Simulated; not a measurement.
# Ca2H2I2, r2SCAN: a self-consistent calculation at fixed positions

Program: an electronic-structure code (development build), plane waves with its own PAW datasets. The cell is a known structure type with other elements put in, at an estimated volume. It was generated, and needn't be a real material.

## Input

Lengths are in Å, energies in eV and positions fractional. Keys for the starting density, mixing and convergence are left out.

```yaml
crystal:
  lattice:
    - [4.152627, 0.0, 0.0]
    - [0.0, 4.152627, 0.0]
    - [0.0, 0.0, 8.515146]
  atoms:
    - { symbol: Ca, position: [0.0, 0.5, 0.14] }
    - { symbol: Ca, position: [0.5, 0.0, 0.86] }
    - { symbol: H, position: [0.0, 0.0, 0.0] }
    - { symbol: H, position: [0.5, 0.5, 0.0] }
    - { symbol: I, position: [0.0, 0.5, 0.67] }
    - { symbol: I, position: [0.5, 0.0, 0.33] }
kpoints:
  mp_grid: { grid: [4, 4, 2], shift: [0.5, 0.5, 0.0] }
magnetization:
  spin_polarized: false
scf:
  occupations: { method: gaussian, width: 0.0569 }
  lower_state_search: "off"
hamiltonian:
  pseudopotentials: { kind: paw }
  xc: r2scan
basis:
  ecutwfc: 500
```

## Result

- Free energy: -18738.9101 eV per cell, -3123.1517 eV per atom (its zero depends on the PAW datasets)
- Energy extrapolated to zero smearing: -18738.9101 eV per cell
- Valence electrons: 56
- k-points at the start of the run: 6
- Spin: not polarised

Electrons near each atom are the smooth valence density's integral over a sphere (radii in Å: Ca 1.40, H 0.66, I 1.40). The spheres may overlap, only waves up to 11 Å⁻¹ are summed, and the values aren't ionic charges.

| Atom | Electrons |
|---|---|
| Ca 1 | 8.32 |
| Ca 2 | 8.32 |
| H 3 | 0.66 |
| H 4 | 0.66 |
| I 5 | 15.13 |
| I 6 | 15.13 |

Long-wave Fourier components of the smooth valence density, as its integral over the cell times exp(-iG·r), in electrons:

| h k l | d, Å | Re | Im |
|---|---|---|---|
| 0 0 1 | 8.515 | -1.78 | 0.00 |
| 0 0 2 | 4.258 | -14.5 | 0.00 |
| 0 1 1 | 3.732 | 0.00 | -11.0 |
| 0 1 -1 | 3.732 | 0.00 | 11.0 |
| 1 0 1 | 3.732 | 0.00 | 11.0 |
| 1 0 -1 | 3.732 | 0.00 | -11.0 |
| 0 1 2 | 2.973 | 0.00 | 27.8 |
| 0 1 -2 | 2.973 | 0.00 | -27.8 |
| 1 0 2 | 2.973 | 0.00 | -27.8 |
| 1 0 -2 | 2.973 | 0.00 | 27.8 |
| 1 1 0 | 2.936 | -29.1 | 0.00 |
| 1 -1 0 | 2.936 | -29.1 | 0.00 |
| 0 0 3 | 2.838 | 11.3 | 0.00 |
| 1 1 1 | 2.776 | 3.91 | 0.00 |

This state isn't known to be the ground state.
